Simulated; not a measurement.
# B2Ru3Er, r2SCAN: a self-consistent calculation at fixed positions

Program: an electronic-structure code (development build), plane waves with its own PAW datasets. The cell is a slab in vacuum. It was generated, and needn't be a real material.

## Input

Lengths are in Å, energies in eV and positions fractional. Keys for the starting density, mixing and convergence are left out.

```yaml
crystal:
  lattice:
    - [6.159447, 0.0, 0.0]
    - [2.221343, -5.185322, 0.0]
    - [0.0, 0.0, 18.77265205]
  atoms:
    - { symbol: B, position: [0.176715, 0.385242, 0.51470178] }
    - { symbol: B, position: [0.428609, 0.783295, 0.54721368] }
    - { symbol: Ru, position: [0.405972, 0.546123, 0.45278632] }
    - { symbol: Ru, position: [0.45292, 0.04643, 0.45700593] }
    - { symbol: Ru, position: [0.775078, 0.611598, 0.52572273] }
    - { symbol: Er, position: [0.916884, 0.021283, 0.46147145] }
kpoints:
  mp_grid: { grid: [3, 4, 1], shift: [0.0, 0.5, 0.0] }
magnetization:
  spin_polarized: false
scf:
  occupations: { method: fermi_dirac }
  lower_state_search: standard
hamiltonian:
  pseudopotentials: { kind: paw }
  xc: r2scan
efield:
  axis: 3
  dipole_correction: true
basis:
  ecutwfc: 500
```

## Result

- Free energy: -30072.3952 eV per cell, -5012.0659 eV per atom (its zero depends on the PAW datasets)
- Energy extrapolated to zero smearing: -30072.0678 eV per cell
- Valence electrons: 76
- k-points at the start of the run: 6
- Spin: not polarised

Electrons near each atom are the smooth valence density's integral over a sphere (radii in Å: B 1.15, Ru 1.40, Er 1.40). The spheres may overlap, only waves up to 11 Å⁻¹ are summed, and the values aren't ionic charges.

| Atom | Electrons |
|---|---|
| B 1 | 2.39 |
| B 2 | 2.57 |
| Ru 3 | 14.93 |
| Ru 4 | 14.99 |
| Ru 5 | 15.06 |
| Er 6 | 19.86 |

Long-wave Fourier components of the smooth valence density, as its integral over the cell times exp(-iG·r), in electrons:

| h k l | d, Å | Re | Im |
|---|---|---|---|
| 0 0 1 | 18.773 | -72.6 | -10.3 |
| 0 0 2 | 9.386 | 63.2 | 19.0 |
| 0 0 3 | 6.258 | -49.7 | -24.9 |
| 1 0 0 | 5.662 | -7.23 | 8.17 |
| 1 0 1 | 5.421 | 3.81 | -5.54 |
| 1 0 -1 | 5.421 | 9.19 | -10.9 |
| 0 1 0 | 5.185 | 6.83 | 6.84 |
| 0 1 1 | 4.998 | -8.80 | -12.2 |
| 0 1 -1 | 4.998 | -4.18 | -0.96 |
| 1 1 0 | 4.905 | 4.68 | 0.86 |
| 1 0 2 | 4.848 | 0.46 | 3.47 |
| 1 0 -2 | 4.848 | -9.50 | 13.1 |
| 1 1 1 | 4.746 | 0.29 | -6.41 |
| 1 1 -1 | 4.746 | -8.84 | 4.96 |

This state isn't known to be the ground state.
